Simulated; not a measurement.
# Lu2Ga5Sn, r2SCAN: a self-consistent calculation at fixed positions

Program: an electronic-structure code (development build), plane waves with its own PAW datasets. The cell is a crystal's, with a point defect. It was generated, and needn't be a real material.

## Input

Lengths are in Å, energies in eV and positions fractional. Keys for the starting density, mixing and convergence are left out.

```yaml
crystal:
  lattice:
    - [8.27969, -0.002707, -0.042046]
    - [-0.001354, 4.137918, 0.016158]
    - [-0.021023, 0.016158, 4.197436]
  atoms:
    - { symbol: Lu, position: [0.002243, 0.004346, 0.011998] }
    - { symbol: Lu, position: [0.502913, 0.006389, 0.987] }
    - { symbol: Ga, position: [0.00067, 0.496301, 0.498481] }
    - { symbol: Ga, position: [0.498238, 0.50044, 0.498125] }
    - { symbol: Ga, position: [0.250968, 0.005065, 0.486675] }
    - { symbol: Sn, position: [0.746604, 0.987248, 0.492218] }
    - { symbol: Ga, position: [0.247709, 0.499489, 0.995576] }
    - { symbol: Ga, position: [0.753289, 0.49781, 0.985496] }
kpoints:
  mp_grid: { grid: [2, 4, 4], shift: [0.0, 0.0, 0.0] }
magnetization:
  spin_polarized: false
scf:
  occupations: { method: gaussian, width: 0.0217 }
  lower_state_search: "off"
hamiltonian:
  pseudopotentials: { kind: paw }
  xc: r2scan
basis:
  ecutwfc: 500
```

## Result

- Free energy: -54480.7659 eV per cell, -6810.0957 eV per atom (its zero depends on the PAW datasets)
- Energy extrapolated to zero smearing: -54480.7651 eV per cell
- Valence electrons: 129
- k-points at the start of the run: 20
- Spin: not polarised

Electrons near each atom are the smooth valence density's integral over a sphere (radii in Å: Lu 1.40, Ga 1.40, Sn 1.40). The spheres may overlap, only waves up to 11 Å⁻¹ are summed, and the values aren't ionic charges.

| Atom | Electrons |
|---|---|
| Lu 1 | 23.09 |
| Lu 2 | 23.10 |
| Ga 3 | 12.12 |
| Ga 4 | 12.13 |
| Ga 5 | 12.09 |
| Sn 6 | 12.50 |
| Ga 7 | 12.09 |
| Ga 8 | 12.17 |

Long-wave Fourier components of the smooth valence density, as its integral over the cell times exp(-iG·r), in electrons:

| h k l | d, Å | Re | Im |
|---|---|---|---|
| 1 0 0 | 8.279 | 0.08 | 0.48 |
| 0 0 1 | 4.197 | 19.4 | -0.24 |
| 2 0 0 | 4.140 | 19.4 | -1.34 |
| 0 1 0 | 4.138 | 18.7 | -1.28 |
| 1 0 -1 | 3.759 | 1.70 | 3.67 |
| 1 0 1 | 3.728 | -0.43 | -2.30 |
| 1 -1 0 | 3.702 | 0.36 | -0.27 |
| 1 1 0 | 3.700 | -1.57 | -0.34 |
| 2 0 -1 | 2.962 | 14.9 | -0.87 |
| 0 1 1 | 2.958 | 16.9 | -3.41 |
| 0 1 -1 | 2.935 | 16.8 | 0.45 |
| 2 0 1 | 2.933 | 14.7 | -0.90 |
| 2 -1 0 | 2.927 | 16.8 | -0.04 |
| 2 1 0 | 2.926 | 16.8 | -3.10 |

This state isn't known to be the ground state.
